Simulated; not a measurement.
# Tl4O2, a composed functional: a self-consistent calculation at fixed positions

Program: an electronic-structure code (development build), plane waves with its own PAW datasets. The cell is disordered. It was generated, and needn't be a real material.

## Input

Lengths are in Å, energies in eV and positions fractional. Keys for the starting density, mixing and convergence are left out.

```yaml
crystal:
  lattice:
    - [6.50867, -0.404878, 0.208306]
    - [-0.367954, 5.067977, 0.80773]
    - [0.119239, 0.209729, 4.585409]
  atoms:
    - { symbol: Tl, position: [0.411226, 0.677492, 0.820087] }
    - { symbol: Tl, position: [0.043294, 0.718163, 0.290935] }
    - { symbol: Tl, position: [0.695262, 0.236394, 0.73655] }
    - { symbol: Tl, position: [0.168546, 0.168943, 0.654247] }
    - { symbol: O, position: [0.678452, 0.489607, 0.183019] }
    - { symbol: O, position: [0.84396, 0.769819, 0.796257] }
kpoints:
  mp_grid: { grid: [3, 4, 4], shift: [0.5, 0.5, 0.5] }
magnetization:
  spin_polarized: false
scf:
  occupations: { method: fermi_dirac, width: 0.071 }
  lower_state_search: "off"
hamiltonian:
  pseudopotentials: { kind: paw }
  xc: { exchange: { pbe: 0.87, slater: 0.13 }, correlation: vwn5 }
basis:
  ecutwfc: 420
```

## Result

- Free energy: -47100.2178 eV per cell, -7850.0363 eV per atom (its zero depends on the PAW datasets)
- Energy extrapolated to zero smearing: -47100.1900 eV per cell
- Valence electrons: 64
- k-points at the start of the run: 24
- Spin: not polarised

Electrons near each atom are the smooth valence density's integral over a sphere (radii in Å: Tl 1.40, O 0.95). The spheres may overlap, only waves up to 11 Å⁻¹ are summed, and the values aren't ionic charges.

| Atom | Electrons |
|---|---|
| Tl 1 | 11.24 |
| Tl 2 | 11.22 |
| Tl 3 | 11.20 |
| Tl 4 | 11.27 |
| O 5 | 5.40 |
| O 6 | 5.41 |

Long-wave Fourier components of the smooth valence density, as its integral over the cell times exp(-iG·r), in electrons:

| h k l | d, Å | Re | Im |
|---|---|---|---|
| 1 0 0 | 6.449 | 3.63 | 1.92 |
| 0 1 0 | 4.990 | -5.49 | 5.21 |
| 0 0 1 | 4.484 | -0.87 | 16.9 |
| 1 -1 0 | 4.248 | 1.83 | -8.69 |
| 1 0 1 | 3.833 | -7.26 | -3.93 |
| 0 1 1 | 3.747 | 5.10 | 14.9 |
| 1 1 0 | 3.701 | 9.70 | -0.67 |
| 1 0 -1 | 3.546 | -7.15 | 13.6 |
| 1 -1 -1 | 3.293 | 12.2 | -1.37 |
| 2 0 0 | 3.225 | -4.83 | -7.68 |
| 1 1 1 | 3.189 | 10.1 | 2.09 |
| 0 1 -1 | 3.035 | -12.9 | -0.58 |
| 1 -1 1 | 2.910 | -13.0 | 5.86 |
| 2 -1 0 | 2.902 | 13.3 | -16.0 |

This state isn't known to be the ground state.
